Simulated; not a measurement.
# C3H6F2, r2SCAN: a self-consistent calculation at fixed positions

Program: an electronic-structure code (development build), plane waves with its own PAW datasets. The system is an isolated atom, molecule or cluster in a periodic box.

## Input

Lengths are in Å, energies in eV and positions fractional. Keys for the starting density, mixing and convergence are left out.

```yaml
crystal:
  lattice:
    - [10.524493, 0.0, 0.0]
    - [0.0, 10.159899, 0.0]
    - [0.0, 0.0, 10.480851]
  atoms:
    - { symbol: C, position: [0.591521618, 0.551556454, 0.416441203] }
    - { symbol: C, position: [0.517094011, 0.443226322, 0.475356234] }
    - { symbol: C, position: [0.433154086, 0.490613732, 0.595770185] }
    - { symbol: H, position: [0.659990087, 0.5843934, 0.496723737] }
    - { symbol: H, position: [0.652802491, 0.511908991, 0.341425712] }
    - { symbol: F, position: [0.526054995, 0.647788637, 0.380694353] }
    - { symbol: H, position: [0.58159957, 0.352211363, 0.501469043] }
    - { symbol: H, position: [0.446922249, 0.413612316, 0.39214723] }
    - { symbol: H, position: [0.401165305, 0.587314703, 0.560561142] }
    - { symbol: H, position: [0.504505365, 0.490666996, 0.658574288] }
    - { symbol: F, position: [0.340009913, 0.417676303, 0.608565777] }
kpoints:
  mp_grid: { grid: [1, 1, 1], shift: [0.0, 0.0, 0.0] }
magnetization:
  spin_polarized: true
scf:
  occupations: { method: gaussian, width: 0.0109 }
hamiltonian:
  pseudopotentials: { kind: paw }
  xc: r2scan
total_charge: 1
basis:
  ecutwfc: 500
```

## Result

- Free energy: -2460.5439 eV per cell, -223.6858 eV per atom (its zero depends on the PAW datasets)
- Energy extrapolated to zero smearing: -2460.5439 eV per cell
- Valence electrons: 31
- k-points at the start of the run: 1
- Spin: collinear
- Total spin moment of the cell: about -1.0 μB

Electrons near each atom are the smooth valence density's integral over a sphere (radii in Å: C 1.06, H 0.66, F 0.96). The spheres may overlap, only waves up to 11 Å⁻¹ are summed, and the values aren't ionic charges. The spin moments are the program's own, from other spheres that don't overlap.

| Atom | Electrons | Spin moment, μB |
|---|---|---|
| C 1 | 5.37 | -0.01 |
| C 2 | 4.42 | -0.06 |
| C 3 | 5.41 | -0.04 |
| H 4 | 0.78 | -0.06 |
| H 5 | 0.83 | -0.06 |
| F 6 | 6.95 | -0.07 |
| H 7 | 0.76 | 0.00 |
| H 8 | 0.74 | -0.04 |
| H 9 | 0.86 | -0.01 |
| H 10 | 1.00 | -0.01 |
| F 11 | 6.95 | -0.11 |

Long-wave Fourier components of the smooth valence density, as its integral over the cell times exp(-iG·r), in electrons:

| h k l | d, Å | Re | Im |
|---|---|---|---|
| 1 0 0 | 10.524 | -24.8 | -2.66 |
| 0 0 1 | 10.481 | -24.5 | -0.96 |
| 0 1 0 | 10.160 | -25.1 | 1.52 |
| 1 0 1 | 7.426 | 26.3 | 4.30 |
| 1 0 -1 | 7.426 | 12.9 | -0.56 |
| 1 1 0 | 7.310 | 15.6 | -0.03 |
| 1 -1 0 | 7.310 | 24.0 | 5.19 |
| 0 1 1 | 7.295 | 25.9 | -1.26 |
| 0 1 -1 | 7.295 | 14.0 | -0.22 |
| 1 1 1 | 5.995 | -23.0 | -1.74 |
| 1 1 -1 | 5.995 | -2.30 | 1.13 |
| 1 -1 1 | 5.995 | -19.9 | -3.45 |
| 1 -1 -1 | 5.995 | -17.9 | -3.34 |
| 2 0 0 | 5.262 | 11.6 | 1.50 |

This state isn't known to be the ground state.
